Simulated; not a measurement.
# Sn2La2Ag2, PBE: a self-consistent calculation at fixed positions

Program: an electronic-structure code (development build), plane waves with its own PAW datasets. The cell is a known structure type with other elements put in, then strained and with its atoms displaced. It was generated, and needn't be a real material.

## Input

Lengths are in Å, energies in eV and positions fractional. Keys for the starting density, mixing and convergence are left out.

```yaml
crystal:
  lattice:
    - [4.801071, 0.083939, 0.155396]
    - [-2.327843, 4.185728, 0.078996]
    - [0.242465, 0.282314, 7.440587]
  atoms:
    - { symbol: Sn, position: [0.382091, 0.668025, 0.26923] }
    - { symbol: Sn, position: [0.640509, 0.316428, 0.773819] }
    - { symbol: La, position: [0.002046, 0.979067, 0.992173] }
    - { symbol: La, position: [0.019728, 0.024627, 0.498909] }
    - { symbol: Ag, position: [0.365706, 0.639602, 0.675224] }
    - { symbol: Ag, position: [0.707525, 0.332504, 0.213178] }
kpoints:
  mp_grid: { grid: [4, 4, 3], shift: [0.0, 0.0, 0.0] }
magnetization:
  spin_polarized: false
scf:
  occupations: { method: fermi_dirac }
  lower_state_search: "off"
hamiltonian:
  pseudopotentials: { kind: paw }
  xc: pbe
basis:
  ecutwfc: 420
```

## Result

- Free energy: -39732.7118 eV per cell, -6622.1186 eV per atom (its zero depends on the PAW datasets)
- Energy extrapolated to zero smearing: -39732.6805 eV per cell
- Valence electrons: 88
- k-points at the start of the run: 26
- Spin: not polarised

Electrons near each atom are the smooth valence density's integral over a sphere (radii in Å: Sn 1.40, La 1.40, Ag 1.40). The spheres may overlap, only waves up to 11 Å⁻¹ are summed, and the values aren't ionic charges.

| Atom | Electrons |
|---|---|
| Sn 1 | 12.41 |
| Sn 2 | 12.43 |
| La 3 | 8.25 |
| La 4 | 8.27 |
| Ag 5 | 18.21 |
| Ag 6 | 18.15 |

Long-wave Fourier components of the smooth valence density, as the integral over the cell of the density times exp(-iG·r), in electrons:

| h k l | d, Å | Re | Im |
|---|---|---|---|
| 0 0 1 | 7.414 | -3.60 | -1.10 |
| 1 0 0 | 4.223 | -16.0 | 3.50 |
| 0 1 0 | 4.217 | -14.3 | -2.16 |
| 1 -1 0 | 4.112 | -7.70 | 4.41 |
| 1 0 1 | 3.824 | 12.9 | 7.12 |
| 0 1 1 | 3.787 | -2.45 | -8.94 |
| 0 0 2 | 3.707 | -29.0 | -12.3 |
| 1 -1 1 | 3.624 | -6.52 | -6.00 |
| 1 -1 -1 | 3.568 | 2.94 | -17.9 |
| 0 1 -1 | 3.555 | 7.53 | -8.33 |
| 1 0 -1 | 3.532 | -5.87 | 13.8 |
| 1 0 2 | 2.923 | 23.2 | -0.83 |
| 0 1 2 | 2.891 | 27.6 | 11.7 |
| 1 -1 2 | 2.779 | 26.3 | 3.60 |

This state isn't known to be the ground state.
